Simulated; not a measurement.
# Si4Os4Nd2, a composed functional: a self-consistent calculation at fixed positions

Program: an electronic-structure code (development build), plane waves with its own PAW datasets. The cell is strained, with displaced atoms. It was generated, and needn't be a real material.

## Input

Lengths are in Å, energies in eV and positions fractional. Keys for the starting density, mixing and convergence are left out.

```yaml
crystal:
  lattice:
    - [-2.189659, 6.322665, 4.993893]
    - [4.282969, 0.00905, -0.052052]
    - [2.207759, 2.063126, -4.930088]
  atoms:
    - { symbol: Si, position: [0.209813, 0.329328, 0.443689] }
    - { symbol: Si, position: [0.688044, 0.391904, 0.973871] }
    - { symbol: Si, position: [0.321786, 0.645035, 0.067181] }
    - { symbol: Si, position: [0.782082, 0.585203, 0.54311] }
    - { symbol: Os, position: [0.429482, 0.251684, 0.861159] }
    - { symbol: Os, position: [0.887159, 0.238474, 0.352742] }
    - { symbol: Os, position: [0.127244, 0.752715, 0.672766] }
    - { symbol: Os, position: [0.636199, 0.774857, 0.119557] }
    - { symbol: Nd, position: [0.025119, 0.022947, 0.043956] }
    - { symbol: Nd, position: [0.52469, 0.951978, 0.508806] }
kpoints:
  mp_grid: { grid: [3, 5, 4], shift: [0.0, 0.5, 0.5] }
magnetization:
  spin_polarized: false
scf:
  occupations: { method: methfessel_paxton, width: 0.1424 }
  lower_state_search: "off"
hamiltonian:
  pseudopotentials: { kind: paw }
  xc: { exchange: r2scan, correlation: pbe }
basis:
  ecutwfc: 500
```

## Result

- Free energy: -62823.9156 eV per cell, -6282.3916 eV per atom (its zero depends on the PAW datasets)
- Energy extrapolated to zero smearing: -62823.9131 eV per cell
- Valence electrons: 108
- k-points at the start of the run: 30
- Spin: not polarised

Electrons near each atom are the smooth valence density's integral over a sphere (radii in Å: Si 1.40, Os 1.40, Nd 1.40). The spheres may overlap, only waves up to 11 Å⁻¹ are summed, and the values aren't ionic charges.

| Atom | Electrons |
|---|---|
| Si 1 | 3.86 |
| Si 2 | 5.04 |
| Si 3 | 3.97 |
| Si 4 | 3.81 |
| Os 5 | 15.29 |
| Os 6 | 15.02 |
| Os 7 | 14.95 |
| Os 8 | 15.29 |
| Nd 9 | 11.53 |
| Nd 10 | 11.58 |

Long-wave Fourier components of the smooth valence density, as its integral over the cell times exp(-iG·r), in electrons:

| h k l | d, Å | Re | Im |
|---|---|---|---|
| 1 0 0 | 7.757 | -2.73 | 3.91 |
| 0 0 1 | 5.128 | 3.65 | -0.88 |
| 1 0 -1 | 4.918 | -29.4 | 6.02 |
| 1 -1 -1 | 3.962 | -0.93 | 0.08 |
| 0 1 0 | 3.891 | 14.1 | 0.83 |
| 2 0 0 | 3.878 | 17.4 | -7.97 |
| 1 0 1 | 3.836 | 13.6 | -5.32 |
| 0 1 1 | 3.761 | -2.74 | -3.99 |
| 1 -1 0 | 3.717 | -0.94 | 2.51 |
| 2 0 -1 | 3.583 | -1.20 | -6.96 |
| 2 -1 -1 | 3.334 | 3.10 | 8.61 |
| 1 1 0 | 3.280 | 1.76 | -0.81 |
| 1 1 1 | 3.002 | -19.5 | 3.12 |
| 2 -1 0 | 2.989 | -18.4 | 2.59 |

This state isn't known to be the ground state.
